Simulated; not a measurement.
# BiKS2, LDA: a self-consistent calculation at fixed positions

Program: an electronic-structure code (development build), plane waves with its own PAW datasets. The cell is a known structure type with other elements put in, at an estimated volume, with no exact symmetry. It was generated, and needn't be a real material.

## Input

Lengths are in Å, energies in eV and positions fractional. Keys for the starting density, mixing and convergence are left out.

```yaml
crystal:
  lattice:
    - [4.06855898, -0.00172147, 0.00156678]
    - [-2.03576992, 3.52722014, -0.00052259]
    - [-2.0319561, 1.17685299, 7.33621746]
  atoms:
    - { symbol: Bi, position: [0.467749, 0.448422, 0.499308] }
    - { symbol: K, position: [0.9855, 0.989858, 0.997612] }
    - { symbol: S, position: [0.245727, 0.78125, 0.704947] }
    - { symbol: S, position: [0.764273, 0.252934, 0.286658] }
kpoints:
  mp_grid: { grid: [5, 5, 3], shift: [0.5, 0.5, 0.5] }
magnetization:
  spin_polarized: false
scf:
  occupations: { method: fermi_dirac }
  lower_state_search: "off"
hamiltonian:
  pseudopotentials: { kind: paw }
  xc: lda
basis:
  ecutwfc: 420
```

## Result

- Free energy: -15324.4661 eV per cell, -3831.1165 eV per atom (its zero depends on the PAW datasets)
- Energy extrapolated to zero smearing: -15324.4661 eV per cell
- Valence electrons: 36
- k-points at the start of the run: 38
- Spin: not polarised

Electrons near each atom are the smooth valence density's integral over a sphere (radii in Å: Bi 1.40, K 1.40, S 1.32). The spheres may overlap, only waves up to 11 Å⁻¹ are summed, and the values aren't ionic charges.

| Atom | Electrons |
|---|---|
| Bi 1 | 12.70 |
| K 2 | 7.86 |
| S 3 | 5.28 |
| S 4 | 5.26 |

Long-wave Fourier components of the smooth valence density, as the integral over the cell of the density times exp(-iG·r), in electrons:

| h k l | d, Å | Re | Im |
|---|---|---|---|
| 0 0 1 | 7.337 | -7.92 | -0.02 |
| 0 0 2 | 3.668 | 9.10 | -0.07 |
| 0 1 0 | 3.482 | -2.26 | -2.49 |
| 1 -1 -1 | 3.481 | -2.52 | 1.20 |
| 1 0 0 | 3.479 | -2.77 | -1.26 |
| 0 1 1 | 3.358 | 7.61 | 3.76 |
| 1 -1 0 | 3.358 | 7.98 | -1.38 |
| 1 0 -1 | 3.354 | 7.91 | 2.50 |
| 0 1 -1 | 2.969 | 17.2 | 1.96 |
| 1 0 1 | 2.968 | 17.5 | 2.07 |
| 1 -1 -2 | 2.968 | 17.6 | -0.88 |
| 1 -1 1 | 2.753 | -0.72 | 1.21 |
| 0 1 2 | 2.752 | -0.32 | -2.00 |
| 1 0 -2 | 2.750 | -0.44 | -1.26 |

This state isn't known to be the ground state.
